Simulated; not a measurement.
# La2Co2AlC, r2SCAN: a self-consistent calculation at fixed positions

Program: an electronic-structure code (development build), plane waves with its own PAW datasets. The cell matches entry 7713548 of the Crystallography Open Database, at 1.012 times its volume per atom.

## Input

Lengths are in Å, energies in eV and positions fractional. Keys for the starting density, mixing and convergence are left out.

```yaml
crystal:
  lattice:
    - [-2.100111, 3.069833, 4.563014]
    - [4.200222, 0.0, 0.0]
    - [2.100111, 3.069833, -4.563014]
  atoms:
    - { symbol: La, position: [0.18923, 0.68923, 0.81077] }
    - { symbol: La, position: [0.81077, 0.31077, 0.18923] }
    - { symbol: Co, position: [0.29332, 0.0, 0.29332] }
    - { symbol: Co, position: [0.70668, 0.0, 0.70668] }
    - { symbol: Al, position: [0.5, 0.5, 0.5] }
    - { symbol: C, position: [0.0, 0.0, 0.0] }
kpoints:
  mp_grid: { grid: [4, 5, 4], shift: [0.5, 0.5, 0.5] }
magnetization:
  spin_polarized: false
scf:
  occupations: { method: fermi_dirac }
  lower_state_search: "off"
hamiltonian:
  pseudopotentials: { kind: paw }
  xc: r2scan
total_charge: -1
basis:
  ecutwfc: 500
```

## Result

- Free energy: -23574.3287 eV per cell, -3929.0548 eV per atom (its zero depends on the PAW datasets)
- Energy extrapolated to zero smearing: -23574.2364 eV per cell
- Valence electrons: 64
- k-points at the start of the run: 26
- Spin: not polarised

Electrons near each atom are the smooth valence density's integral over a sphere (radii in Å: La 1.40, Co 1.39, Al 1.40, C 1.06). The spheres may overlap, only waves up to 11 Å⁻¹ are summed, and the values aren't ionic charges.

| Atom | Electrons |
|---|---|
| La 1 | 8.31 |
| La 2 | 8.31 |
| Co 3 | 17.24 |
| Co 4 | 17.24 |
| Al 5 | 2.38 |
| C 6 | 3.98 |

Long-wave Fourier components of the smooth valence density, as its integral over the cell times exp(-iG·r), in electrons:

| h k l | d, Å | Re | Im |
|---|---|---|---|
| 0 0 1 | 5.094 | -1.09 | 0.00 |
| 1 0 0 | 5.094 | -1.09 | 0.00 |
| 1 0 -1 | 4.563 | 24.8 | 0.00 |
| 0 1 0 | 3.816 | 25.7 | 0.00 |
| 1 -1 -1 | 3.816 | 25.7 | 0.00 |
| 0 1 1 | 3.467 | -13.7 | 0.00 |
| 1 -1 0 | 3.467 | -13.7 | 0.00 |
| 1 0 1 | 3.070 | -10.6 | 0.00 |
| 0 1 -1 | 2.760 | 0.97 | 0.00 |
| 1 1 0 | 2.760 | 0.97 | 0.00 |
| 1 -1 -2 | 2.760 | 0.97 | 0.00 |
| 2 -1 -1 | 2.760 | 0.97 | 0.00 |
| 1 0 -2 | 2.726 | -10.7 | 0.00 |
| 2 0 -1 | 2.726 | -10.7 | 0.00 |

This state isn't known to be the ground state.
